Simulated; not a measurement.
# Cd2Sb2Ca, RPBE: a self-consistent calculation at fixed positions

Program: an electronic-structure code (development build), plane waves with its own PAW datasets. The cell is strained, with displaced atoms. It was generated, and needn't be a real material.

## Input

Lengths are in Å, energies in eV and positions fractional. Keys for the starting density, mixing and convergence are left out.

```yaml
crystal:
  lattice:
    - [2.308038, 3.960798, 0.012422]
    - [-2.287708, 3.949061, -0.038455]
    - [0.083139, -0.024561, 7.528266]
  atoms:
    - { symbol: Cd, position: [0.326026, 0.332491, 0.647349] }
    - { symbol: Cd, position: [0.72045, 0.635914, 0.356352] }
    - { symbol: Sb, position: [0.34986, 0.294842, 0.221684] }
    - { symbol: Sb, position: [0.680449, 0.653221, 0.753661] }
    - { symbol: Ca, position: [0.044034, 0.939605, 0.98164] }
kpoints:
  mp_grid: { grid: [5, 5, 3], shift: [0.5, 0.5, 0.5] }
magnetization:
  spin_polarized: false
scf:
  occupations: { method: gaussian, width: 0.01 }
  lower_state_search: "off"
hamiltonian:
  pseudopotentials: { kind: paw }
  xc: rpbe
basis:
  ecutwfc: 420
```

## Result

- Free energy: -31334.7945 eV per cell, -6266.9589 eV per atom (its zero depends on the PAW datasets)
- Energy extrapolated to zero smearing: -31334.7945 eV per cell
- Valence electrons: 80
- k-points at the start of the run: 38
- Spin: not polarised

Electrons near each atom are the smooth valence density's integral over a sphere (radii in Å: Cd 1.40, Sb 1.40, Ca 1.40). The spheres may overlap, only waves up to 11 Å⁻¹ are summed, and the values aren't ionic charges.

| Atom | Electrons |
|---|---|
| Cd 1 | 18.78 |
| Cd 2 | 18.75 |
| Sb 3 | 13.25 |
| Sb 4 | 13.31 |
| Ca 5 | 8.44 |

Long-wave Fourier components of the smooth valence density, as its integral over the cell times exp(-iG·r), in electrons:

| h k l | d, Å | Re | Im |
|---|---|---|---|
| 0 0 1 | 7.527 | -11.2 | 1.44 |
| 1 0 0 | 3.982 | -14.6 | 0.66 |
| 0 1 0 | 3.964 | -21.0 | -0.79 |
| 1 1 0 | 3.955 | -23.6 | 0.71 |
| 0 0 2 | 3.763 | -21.8 | -1.48 |
| 1 0 1 | 3.543 | 15.6 | -5.13 |
| 0 1 -1 | 3.540 | 14.7 | 2.18 |
| 1 1 -1 | 3.511 | 18.0 | -0.93 |
| 1 0 -1 | 3.497 | 5.61 | -3.00 |
| 1 1 1 | 3.491 | 12.8 | 4.07 |
| 0 1 1 | 3.475 | 16.4 | 1.05 |
| 0 1 -2 | 2.760 | 38.7 | 3.72 |
| 1 0 2 | 2.757 | -10.2 | 3.63 |
| 1 1 -2 | 2.735 | -4.65 | -0.82 |

This state isn't known to be the ground state.
